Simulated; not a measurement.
# Ge2Ho2I2, BLYP: a self-consistent calculation at fixed positions

Program: an electronic-structure code (development build), plane waves with its own PAW datasets. The cell is a known structure type with other elements put in, at an estimated volume. It was generated, and needn't be a real material.

## Input

Lengths are in Å, energies in eV and positions fractional. Keys for the starting density, mixing and convergence are left out.

```yaml
crystal:
  lattice:
    - [4.541061, 0.0, 0.0]
    - [0.0, 4.541061, 0.0]
    - [0.0, 0.0, 8.547147]
  atoms:
    - { symbol: Ge, position: [0.25, 0.25, 0.253] }
    - { symbol: Ge, position: [0.75, 0.75, 0.747] }
    - { symbol: Ho, position: [0.25, 0.25, 0.658] }
    - { symbol: Ho, position: [0.75, 0.75, 0.342] }
    - { symbol: I, position: [0.75, 0.25, 0.0] }
    - { symbol: I, position: [0.25, 0.75, 0.0] }
kpoints:
  mp_grid: { grid: [4, 4, 2], shift: [0.0, 0.0, 0.5] }
magnetization:
  spin_polarized: false
scf:
  occupations: { method: gaussian, width: 0.1631 }
  lower_state_search: "off"
hamiltonian:
  pseudopotentials: { kind: paw }
  xc: blyp
basis:
  ecutwfc: 420
```

## Result

- Free energy: -46348.9108 eV per cell, -7724.8185 eV per atom (its zero depends on the PAW datasets)
- Energy extrapolated to zero smearing: -46348.5358 eV per cell
- Valence electrons: 104
- k-points at the start of the run: 6
- Spin: not polarised

Electrons near each atom are the smooth valence density's integral over a sphere (radii in Å: Ge 1.40, Ho 1.40, I 1.40). The spheres may overlap, only waves up to 11 Å⁻¹ are summed, and the values aren't ionic charges.

| Atom | Electrons |
|---|---|
| Ge 1 | 12.71 |
| Ge 2 | 12.71 |
| Ho 3 | 18.82 |
| Ho 4 | 18.82 |
| I 5 | 15.18 |
| I 6 | 15.18 |

Long-wave Fourier components of the smooth valence density, as its integral over the cell times exp(-iG·r), in electrons:

| h k l | d, Å | Re | Im |
|---|---|---|---|
| 0 0 1 | 8.547 | 9.62 | 0.00 |
| 0 0 2 | 4.274 | -10.4 | 0.00 |
| 0 1 1 | 4.010 | 4.38 | 0.00 |
| 0 1 -1 | 4.010 | -4.38 | 0.00 |
| 1 0 1 | 4.010 | 4.38 | 0.00 |
| 1 0 -1 | 4.010 | -4.38 | 0.00 |
| 1 1 0 | 3.211 | -26.9 | 0.00 |
| 1 -1 0 | 3.211 | 26.9 | 0.00 |
| 0 1 2 | 3.112 | -24.7 | 0.00 |
| 0 1 -2 | 3.112 | 24.7 | 0.00 |
| 1 0 2 | 3.112 | -24.7 | 0.00 |
| 1 0 -2 | 3.112 | 24.7 | 0.00 |
| 1 1 1 | 3.006 | 35.6 | 0.00 |
| 1 1 -1 | 3.006 | 35.6 | 0.00 |

A later search on this cell and these settings reached a state 3.8 meV per atom lower, so the state above isn't the ground state.
